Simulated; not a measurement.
# K4O8Li2V2, RPBE: a self-consistent calculation at fixed positions

Program: an electronic-structure code (development build), plane waves with its own PAW datasets. The cell is a known structure type with other elements put in, at an estimated volume. It was generated, and needn't be a real material.

## Input

Lengths are in Å, energies in eV and positions fractional. Keys for the starting density, mixing and convergence are left out.

```yaml
crystal:
  lattice:
    - [5.881229, 0.0, 0.0]
    - [2.940614, -5.888935, 0.0]
    - [0.0, 0.0, -7.856088]
  atoms:
    - { symbol: K, position: [0.3936, 0.2128, 0.0489] }
    - { symbol: K, position: [0.6064, 0.7872, 0.5489] }
    - { symbol: O, position: [0.3626, 0.2748, 0.4132] }
    - { symbol: O, position: [0.6374, 0.7252, 0.9132] }
    - { symbol: O, position: [0.1024, 0.323, 0.7118] }
    - { symbol: O, position: [0.8976, 0.677, 0.2118] }
    - { symbol: O, position: [0.5746, 0.323, 0.7118] }
    - { symbol: O, position: [0.4254, 0.677, 0.2118] }
    - { symbol: Li, position: [0.8011, 0.3978, 0.8191] }
    - { symbol: Li, position: [0.1989, 0.6022, 0.3191] }
    - { symbol: K, position: [0.9317, 0.1366, 0.4074] }
    - { symbol: K, position: [0.0683, 0.8634, 0.9074] }
    - { symbol: O, position: [0.1617, 0.6766, 0.5609] }
    - { symbol: O, position: [0.8383, 0.3234, 0.0609] }
    - { symbol: V, position: [0.302, 0.396, 0.6059] }
    - { symbol: V, position: [0.698, 0.604, 0.1059] }
kpoints:
  mp_grid: { grid: [4, 3, 3], shift: [0.5, 0.0, 0.5] }
magnetization:
  spin_polarized: false
scf:
  occupations: { method: gaussian, width: 0.1007 }
  lower_state_search: "off"
hamiltonian:
  pseudopotentials: { kind: paw }
  xc: rpbe
basis:
  ecutwfc: 420
```

## Result

- Free energy: -16982.3478 eV per cell, -1061.3967 eV per atom (its zero depends on the PAW datasets)
- Energy extrapolated to zero smearing: -16982.3478 eV per cell
- Valence electrons: 116
- k-points at the start of the run: 12
- Spin: not polarised

Electrons near each atom are the smooth valence density's integral over a sphere (radii in Å: K 1.40, O 0.95, Li 1.40, V 1.40). The spheres may overlap, only waves up to 11 Å⁻¹ are summed, and the values aren't ionic charges.

| Atom | Electrons |
|---|---|
| K 1 | 7.81 |
| K 2 | 7.81 |
| O 3 | 5.75 |
| O 4 | 5.75 |
| O 5 | 5.77 |
| O 6 | 5.77 |
| O 7 | 5.77 |
| O 8 | 5.77 |
| Li 9 | 4.12 |
| Li 10 | 4.12 |
| K 11 | 7.81 |
| K 12 | 7.81 |
| O 13 | 5.75 |
| O 14 | 5.75 |
| V 15 | 15.42 |
| V 16 | 15.42 |

Long-wave Fourier components of the smooth valence density, as its integral over the cell times exp(-iG·r), in electrons:

| h k l | d, Å | Re | Im |
|---|---|---|---|
| 0 1 0 | 5.889 | -25.7 | 0.00 |
| 1 0 0 | 5.262 | -6.07 | 0.00 |
| 1 1 0 | 5.262 | -6.07 | 0.00 |
| 0 1 1 | 4.712 | 10.6 | 9.58 |
| 0 1 -1 | 4.712 | -10.6 | 9.58 |
| 1 0 1 | 4.372 | 9.13 | 20.5 |
| 1 0 -1 | 4.372 | -9.13 | 20.5 |
| 1 1 1 | 4.372 | -9.13 | -20.5 |
| 1 1 -1 | 4.372 | 9.13 | -20.5 |
| 0 0 2 | 3.928 | 10.5 | -18.7 |
| 0 1 2 | 3.268 | 7.46 | 21.6 |
| 0 1 -2 | 3.268 | 7.46 | -21.6 |
| 1 2 0 | 3.265 | 19.0 | 0.00 |
| 1 -1 0 | 3.265 | 19.0 | 0.00 |

This state isn't known to be the ground state.
